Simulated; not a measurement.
# Si6P6, a composed functional: a self-consistent calculation at fixed positions

Program: an electronic-structure code (development build), plane waves with its own PAW datasets. The cell is a known structure type with other elements put in, then strained and with its atoms displaced. It was generated, and needn't be a real material.

## Input

Lengths are in Å, energies in eV and positions fractional. Keys for the starting density, mixing and convergence are left out.

```yaml
crystal:
  lattice:
    - [-0.017693, 3.467716, 0.000358]
    - [7.452197, -1.770851, 0.070601]
    - [1.671603, -0.009613, -8.660001]
  atoms:
    - { symbol: Si, position: [0.013965, 0.08991, 0.897058] }
    - { symbol: Si, position: [0.902115, 0.842654, 0.079098] }
    - { symbol: Si, position: [0.672604, 0.27557, 0.562436] }
    - { symbol: Si, position: [0.353169, 0.712525, 0.429701] }
    - { symbol: Si, position: [0.737068, 0.509841, 0.685106] }
    - { symbol: Si, position: [0.220324, 0.530445, 0.287457] }
    - { symbol: P, position: [0.70439, 0.307375, 0.306666] }
    - { symbol: P, position: [0.379341, 0.690428, 0.682685] }
    - { symbol: P, position: [0.666384, 0.314314, 0.962511] }
    - { symbol: P, position: [0.39689, 0.685782, 0.04978] }
    - { symbol: P, position: [0.038552, 0.06966, 0.654002] }
    - { symbol: P, position: [0.015243, 0.939594, 0.320345] }
kpoints:
  mp_grid: { grid: [5, 3, 2], shift: [0.0, 0.5, 0.0] }
magnetization:
  spin_polarized: false
scf:
  occupations: { method: gaussian, width: 0.0425 }
  lower_state_search: "off"
hamiltonian:
  pseudopotentials: { kind: paw }
  xc: { exchange: { rpw86: 0.77, pbe: 0.23 }, correlation: vwn5 }
basis:
  ecutwfc: 420
```

## Result

- Free energy: -8640.6359 eV per cell, -720.0530 eV per atom (its zero depends on the PAW datasets)
- Energy extrapolated to zero smearing: -8640.6359 eV per cell
- Valence electrons: 54
- k-points at the start of the run: 16
- Spin: not polarised

Electrons near each atom are the smooth valence density's integral over a sphere (radii in Å: Si 1.40, P 1.39). The spheres may overlap, only waves up to 11 Å⁻¹ are summed, and the values aren't ionic charges.

| Atom | Electrons |
|---|---|
| Si 1 | 3.61 |
| Si 2 | 4.12 |
| Si 3 | 3.75 |
| Si 4 | 3.87 |
| Si 5 | 3.85 |
| Si 6 | 4.00 |
| P 7 | 4.74 |
| P 8 | 4.93 |
| P 9 | 4.31 |
| P 10 | 5.11 |
| P 11 | 4.76 |
| P 12 | 4.47 |

Long-wave Fourier components of the smooth valence density, as its integral over the cell times exp(-iG·r), in electrons:

| h k l | d, Å | Re | Im |
|---|---|---|---|
| 0 0 1 | 8.675 | -1.88 | -0.74 |
| 0 1 0 | 7.322 | -1.72 | 1.42 |
| 0 1 1 | 6.170 | 3.45 | 1.46 |
| 0 1 -1 | 5.156 | -1.86 | 0.09 |
| 0 0 2 | 4.338 | -0.92 | -1.34 |
| 0 1 2 | 4.067 | 4.63 | 0.82 |
| 0 2 0 | 3.661 | -3.76 | -1.27 |
| 0 2 1 | 3.614 | 4.09 | 1.76 |
| 0 1 -2 | 3.468 | -2.98 | -0.77 |
| 1 -1 0 | 3.382 | -0.05 | 0.97 |
| 1 0 0 | 3.367 | 0.39 | 1.26 |
| 1 -1 -1 | 3.196 | 1.65 | -1.18 |
| 1 0 1 | 3.183 | -0.86 | 0.29 |
| 0 2 -1 | 3.174 | -6.58 | 0.23 |

This state isn't known to be the ground state.
